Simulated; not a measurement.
# Sr2NCl, r2SCAN: a self-consistent calculation at fixed positions

Program: an electronic-structure code (development build), plane waves with its own PAW datasets. The cell is a known structure type with other elements put in, at an estimated volume. It was generated, and needn't be a real material.

## Input

Lengths are in Å, energies in eV and positions fractional. Keys for the starting density, mixing and convergence are left out.

```yaml
crystal:
  lattice:
    - [3.92275, 0.0, 0.0]
    - [-1.961375, 3.397203, 0.0]
    - [0.0, -2.264799, 7.261466]
  atoms:
    - { symbol: Sr, position: [0.2277, 0.4554, 0.6831] }
    - { symbol: Sr, position: [0.7723, 0.5446, 0.3169] }
    - { symbol: "N", position: [0.5, 0.0, 0.5] }
    - { symbol: Cl, position: [0.0, 0.0, 0.0] }
kpoints:
  mp_grid: { grid: [5, 6, 3], shift: [0.0, 0.5, 0.5] }
magnetization:
  spin_polarized: false
scf:
  occupations: { method: fermi_dirac }
  lower_state_search: "off"
hamiltonian:
  pseudopotentials: { kind: paw }
  xc: r2scan
basis:
  ecutwfc: 500
```

## Result

- Free energy: -8585.2408 eV per cell, -2146.3102 eV per atom (its zero depends on the PAW datasets)
- Energy extrapolated to zero smearing: -8585.2408 eV per cell
- Valence electrons: 32
- k-points at the start of the run: 45
- Spin: not polarised

Electrons near each atom are the smooth valence density's integral over a sphere (radii in Å: Sr 1.40, N 1.02, Cl 1.28). The spheres may overlap, only waves up to 11 Å⁻¹ are summed, and the values aren't ionic charges.

| Atom | Electrons |
|---|---|
| Sr 1 | 8.10 |
| Sr 2 | 8.10 |
| N 3 | 4.72 |
| Cl 4 | 6.24 |

Long-wave Fourier components of the smooth valence density, as its integral over the cell times exp(-iG·r), in electrons:

| h k l | d, Å | Re | Im |
|---|---|---|---|
| 0 0 1 | 7.261 | -5.61 | 0.00 |
| 0 0 2 | 3.631 | 1.11 | 0.00 |
| 0 1 -1 | 3.357 | 1.57 | 0.00 |
| 1 0 0 | 3.357 | 1.57 | 0.00 |
| 1 -1 0 | 3.357 | 1.57 | 0.00 |
| 0 1 0 | 3.243 | -2.00 | 0.00 |
| 1 0 -1 | 3.243 | -2.00 | 0.00 |
| 1 -1 1 | 3.243 | -2.00 | 0.00 |
| 0 1 -2 | 2.882 | 14.4 | 0.00 |
| 1 0 1 | 2.882 | 14.4 | 0.00 |
| 1 -1 -1 | 2.882 | 14.4 | 0.00 |
| 0 1 1 | 2.679 | 4.98 | 0.00 |
| 1 0 -2 | 2.679 | 4.98 | 0.00 |
| 1 -1 2 | 2.679 | 4.98 | 0.00 |

This state isn't known to be the ground state.
